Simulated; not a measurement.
# Cu3SbSe4, a composed functional: a self-consistent calculation at fixed positions

Program: an electronic-structure code (development build), plane waves with its own PAW datasets. The cell is disordered. It was generated, and needn't be a real material.

## Input

Lengths are in Å, energies in eV and positions fractional. Keys for the starting density, mixing and convergence are left out.

```yaml
crystal:
  lattice:
    - [4.949203, -0.042022, -0.16122]
    - [-0.386685, 5.56436, 1.571907]
    - [0.19728, 0.691589, 7.140206]
  atoms:
    - { symbol: Cu, position: [0.985347, 0.013318, 0.363432] }
    - { symbol: Sb, position: [0.51093, 0.810896, 0.664723] }
    - { symbol: Se, position: [0.021035, 0.897974, 0.856138] }
    - { symbol: Se, position: [0.753757, 0.488653, 0.190858] }
    - { symbol: Se, position: [0.807293, 0.358269, 0.789487] }
    - { symbol: Se, position: [0.246167, 0.424422, 0.024834] }
    - { symbol: Cu, position: [0.508976, 0.954325, 0.107965] }
    - { symbol: Cu, position: [0.217498, 0.518825, 0.43504] }
kpoints:
  mp_grid: { grid: [4, 4, 3], shift: [0.0, 0.0, 0.0] }
magnetization:
  spin_polarized: false
scf:
  occupations: { method: fermi_dirac }
  lower_state_search: "off"
hamiltonian:
  pseudopotentials: { kind: paw }
  xc:
    exchange: { pbe: { weight: 1.0, kappa: 0.612, mu: 0.1521 } }
    correlation: pbe
basis:
  ecutwfc: 420
```

## Result

- Free energy: -47927.5847 eV per cell, -5990.9481 eV per atom (its zero depends on the PAW datasets)
- Energy extrapolated to zero smearing: -47927.5093 eV per cell
- Valence electrons: 136
- k-points at the start of the run: 26
- Spin: not polarised

Electrons near each atom are the smooth valence density's integral over a sphere (radii in Å: Cu 1.40, Sb 1.40, Se 1.40). The spheres may overlap, only waves up to 11 Å⁻¹ are summed, and the values aren't ionic charges.

| Atom | Electrons |
|---|---|
| Cu 1 | 17.98 |
| Sb 2 | 12.82 |
| Se 3 | 14.71 |
| Se 4 | 14.68 |
| Se 5 | 14.71 |
| Se 6 | 14.70 |
| Cu 7 | 17.95 |
| Cu 8 | 17.95 |

Long-wave Fourier components of the smooth valence density, as its integral over the cell times exp(-iG·r), in electrons:

| h k l | d, Å | Re | Im |
|---|---|---|---|
| 0 0 1 | 6.691 | 11.4 | -10.7 |
| 0 1 0 | 5.385 | -2.65 | 7.03 |
| 0 1 1 | 5.215 | -2.24 | -4.66 |
| 1 0 0 | 4.933 | 10.5 | -2.29 |
| 1 0 1 | 4.021 | -16.9 | 9.10 |
| 1 0 -1 | 3.922 | -5.88 | 6.52 |
| 1 -1 0 | 3.807 | -6.31 | 19.3 |
| 1 -1 -1 | 3.705 | -11.9 | -8.90 |
| 0 1 -1 | 3.606 | 6.72 | -7.01 |
| 1 1 0 | 3.488 | 6.08 | -2.75 |
| 1 1 1 | 3.474 | -8.37 | 3.34 |
| 0 1 2 | 3.456 | -0.83 | 3.07 |
| 0 0 2 | 3.346 | -3.53 | 8.27 |
| 1 -1 1 | 3.018 | -3.81 | -21.0 |

This state isn't known to be the ground state.
